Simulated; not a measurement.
# Se2Hg2, PBE with spin-orbit coupling: a self-consistent calculation at fixed positions

Program: an electronic-structure code (development build), plane waves with its own PAW datasets. The cell is strained, with displaced atoms. It was generated, and needn't be a real material.

## Input

Lengths are in Å, energies in eV and positions fractional. Keys for the starting density, mixing and convergence are left out.

```yaml
crystal:
  lattice:
    - [-3.033535, -0.126437, 3.133523]
    - [3.018472, -0.035618, 3.11846]
    - [0.090819, 5.830292, -0.162055]
  atoms:
    - { symbol: Se, position: [0.97926, 0.511727, 0.252631] }
    - { symbol: Se, position: [0.494837, 0.028339, 0.720566] }
    - { symbol: Hg, position: [0.990825, 0.017078, 0.031577] }
    - { symbol: Hg, position: [0.515925, 0.492425, 0.479343] }
kpoints:
  mp_grid: { grid: [4, 4, 3], shift: [0.0, 0.0, 0.5] }
magnetization:
  noncollinear: true
  spin_orbit: true
scf:
  occupations: { method: fermi_dirac, width: 0.0135 }
hamiltonian:
  pseudopotentials: { kind: paw_fr }
  xc: pbe
basis:
  ecutwfc: 420
```

## Result

- Free energy: -38646.9279 eV per cell, -9661.7320 eV per atom (its zero depends on the PAW datasets)
- Energy extrapolated to zero smearing: -38646.9279 eV per cell
- Valence electrons: 72
- k-points at the start of the run: 26
- Spin: spinor wavefunctions, with every site's spin moment under 0.01 μB

Electrons near each atom are the smooth valence density's integral over a sphere (radii in Å: Se 1.40, Hg 1.40). The spheres may overlap, only waves up to 11 Å⁻¹ are summed, and the values aren't ionic charges.

| Atom | Electrons |
|---|---|
| Se 1 | 15.21 |
| Se 2 | 15.03 |
| Hg 3 | 18.61 |
| Hg 4 | 18.73 |

Long-wave Fourier components of the smooth valence density, as its integral over the cell times exp(-iG·r), in electrons:

| h k l | d, Å | Re | Im |
|---|---|---|---|
| 0 0 1 | 5.822 | -3.05 | -5.83 |
| 1 0 0 | 4.353 | -0.07 | 3.75 |
| 0 1 0 | 4.337 | -0.20 | -3.78 |
| 1 0 -1 | 3.590 | 27.6 | 24.2 |
| 0 1 -1 | 3.504 | 22.9 | -22.9 |
| 0 1 1 | 3.453 | 27.8 | 21.8 |
| 1 0 1 | 3.391 | 31.0 | -24.5 |
| 1 1 0 | 3.123 | 3.54 | -0.32 |
| 1 -1 0 | 3.025 | 3.42 | -4.28 |
| 0 0 2 | 2.911 | 2.38 | -5.09 |
| 1 1 -1 | 2.815 | 4.20 | 3.36 |
| 1 -1 -1 | 2.718 | 1.66 | 7.43 |
| 1 1 1 | 2.692 | -0.33 | -3.66 |
| 1 -1 1 | 2.651 | 1.98 | 0.41 |

This state isn't known to be the ground state.
